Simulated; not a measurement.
# C2ZrH2O6, PBE: a self-consistent calculation at fixed positions

Program: an electronic-structure code (development build), plane waves with its own PAW datasets. The cell is a known structure type with other elements put in, then strained and with its atoms displaced. It was generated, and needn't be a real material.

## Input

Lengths are in Å, energies in eV and positions fractional. Keys for the starting density, mixing and convergence are left out.

```yaml
crystal:
  lattice:
    - [5.177893, -0.024941, -0.064769]
    - [-2.610546, 4.432611, -0.010056]
    - [-0.066694, -0.050463, 5.221816]
  atoms:
    - { symbol: C, position: [0.336003, 0.651588, 0.298188] }
    - { symbol: C, position: [0.647936, 0.336897, 0.692061] }
    - { symbol: Zr, position: [0.008964, 0.030101, 0.021963] }
    - { symbol: H, position: [0.320987, 0.668106, 0.557996] }
    - { symbol: H, position: [0.633271, 0.308686, 0.422654] }
    - { symbol: O, position: [0.160746, 0.807239, 0.212453] }
    - { symbol: O, position: [0.202197, 0.344778, 0.23293] }
    - { symbol: O, position: [0.640347, 0.818243, 0.223059] }
    - { symbol: O, position: [0.831537, 0.194354, 0.811413] }
    - { symbol: O, position: [0.790838, 0.639151, 0.81431] }
    - { symbol: O, position: [0.356814, 0.175479, 0.793203] }
kpoints:
  mp_grid: { grid: [4, 4, 4], shift: [0.0, 0.0, 0.0] }
magnetization:
  spin_polarized: false
scf:
  occupations: { method: methfessel_paxton, width: 0.0161 }
  lower_state_search: "off"
hamiltonian:
  pseudopotentials: { kind: paw }
  xc: pbe
basis:
  ecutwfc: 420
```

## Result

- Free energy: -8115.4863 eV per cell, -737.7715 eV per atom (its zero depends on the PAW datasets)
- Energy extrapolated to zero smearing: -8115.4863 eV per cell
- Valence electrons: 58
- k-points at the start of the run: 36
- Spin: not polarised

Electrons near each atom are the smooth valence density's integral over a sphere (radii in Å: C 1.06, Zr 1.40, H 0.66, O 0.95). The spheres may overlap, only waves up to 11 Å⁻¹ are summed, and the values aren't ionic charges.

| Atom | Electrons |
|---|---|
| C 1 | 4.58 |
| C 2 | 4.35 |
| Zr 3 | 11.57 |
| H 4 | 0.60 |
| H 5 | 0.58 |
| O 6 | 5.68 |
| O 7 | 6.00 |
| O 8 | 5.79 |
| O 9 | 5.72 |
| O 10 | 5.69 |
| O 11 | 5.79 |

Long-wave Fourier components of the smooth valence density, as its integral over the cell times exp(-iG·r), in electrons:

| h k l | d, Å | Re | Im |
|---|---|---|---|
| 0 0 1 | 5.220 | 13.8 | -2.18 |
| 1 -1 0 | 4.487 | 9.49 | 0.58 |
| 1 0 0 | 4.447 | 5.96 | -0.57 |
| 0 1 0 | 4.419 | 6.29 | -1.99 |
| 1 0 -1 | 3.439 | 21.6 | 2.66 |
| 1 -1 -1 | 3.423 | -3.99 | 1.45 |
| 0 1 -1 | 3.406 | -4.20 | -0.29 |
| 1 -1 1 | 3.382 | 20.3 | -1.50 |
| 0 1 1 | 3.341 | 20.5 | -1.96 |
| 1 0 1 | 3.334 | -3.55 | -0.19 |
| 0 0 2 | 2.610 | -17.0 | 2.25 |
| 2 -1 0 | 2.588 | 0.96 | 0.34 |
| 1 -2 0 | 2.572 | 1.34 | 1.65 |
| 1 1 0 | 2.550 | 1.57 | -1.31 |

This state isn't known to be the ground state.
